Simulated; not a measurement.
# B3SrCa4N6, PBE: a self-consistent calculation at fixed positions

Program: an electronic-structure code (development build), plane waves with its own PAW datasets. The cell is a known structure type with other elements put in, at an estimated volume. It was generated, and needn't be a real material.

## Input

Lengths are in Å, energies in eV and positions fractional. Keys for the starting density, mixing and convergence are left out.

```yaml
crystal:
  lattice:
    - [-3.739834, 3.739834, 3.739834]
    - [3.739834, -3.739834, 3.739834]
    - [3.739834, 3.739834, -3.739834]
  atoms:
    - { symbol: B, position: [0.0, 0.5, 0.5] }
    - { symbol: B, position: [0.5, 0.0, 0.5] }
    - { symbol: B, position: [0.5, 0.5, 0.0] }
    - { symbol: Sr, position: [0.0, 0.0, 0.0] }
    - { symbol: Ca, position: [0.5, 0.5, 0.5] }
    - { symbol: Ca, position: [0.5, 0.0, 0.0] }
    - { symbol: Ca, position: [0.0, 0.0, 0.5] }
    - { symbol: Ca, position: [0.0, 0.5, 0.0] }
    - { symbol: "N", position: [0.0, 0.313, 0.313] }
    - { symbol: "N", position: [0.313, 0.0, 0.313] }
    - { symbol: "N", position: [0.0, 0.687, 0.687] }
    - { symbol: "N", position: [0.687, 0.0, 0.687] }
    - { symbol: "N", position: [0.313, 0.313, 0.0] }
    - { symbol: "N", position: [0.687, 0.687, 0.0] }
kpoints:
  mp_grid: { grid: [4, 4, 4], shift: [0.0, 0.0, 0.0] }
magnetization:
  spin_polarized: false
scf:
  occupations: { method: fermi_dirac }
  lower_state_search: "off"
hamiltonian:
  pseudopotentials: { kind: paw }
  xc: pbe
basis:
  ecutwfc: 420
```

## Result

- Free energy: -13596.6302 eV per cell, -971.1879 eV per atom (its zero depends on the PAW datasets)
- Energy extrapolated to zero smearing: -13596.5632 eV per cell
- Valence electrons: 89
- k-points at the start of the run: 8
- Spin: not polarised

Electrons near each atom are the smooth valence density's integral over a sphere (radii in Å: B 1.15, Sr 1.40, Ca 1.40, N 1.02). The spheres may overlap, only waves up to 11 Å⁻¹ are summed, and the values aren't ionic charges.

| Atom | Electrons |
|---|---|
| B 1 | 4.00 |
| B 2 | 4.00 |
| B 3 | 4.00 |
| Sr 4 | 8.58 |
| Ca 5 | 8.42 |
| Ca 6 | 8.42 |
| Ca 7 | 8.42 |
| Ca 8 | 8.42 |
| N 9 | 5.03 |
| N 10 | 5.03 |
| N 11 | 5.03 |
| N 12 | 5.03 |
| N 13 | 5.03 |
| N 14 | 5.03 |

Long-wave Fourier components of the smooth valence density, as its integral over the cell times exp(-iG·r), in electrons:

| h k l | d, Å | Re | Im |
|---|---|---|---|
| 0 0 1 | 5.289 | 7.46 | 0.00 |
| 0 1 0 | 5.289 | 7.46 | 0.00 |
| 0 1 -1 | 5.289 | 7.46 | 0.00 |
| 1 0 0 | 5.289 | 7.46 | 0.00 |
| 1 0 -1 | 5.289 | 7.46 | 0.00 |
| 1 -1 0 | 5.289 | 7.46 | 0.00 |
| 1 -1 -1 | 3.740 | -4.81 | 0.00 |
| 1 1 -1 | 3.740 | -4.81 | 0.00 |
| 1 -1 1 | 3.740 | -4.81 | 0.00 |
| 1 0 -2 | 3.054 | -7.03 | 0.00 |
| 1 -2 0 | 3.054 | -7.03 | 0.00 |
| 2 -1 0 | 3.054 | -7.03 | 0.00 |
| 2 -1 -1 | 3.054 | -7.03 | 0.00 |
| 0 1 1 | 3.054 | -7.03 | 0.00 |

This state isn't known to be the ground state.
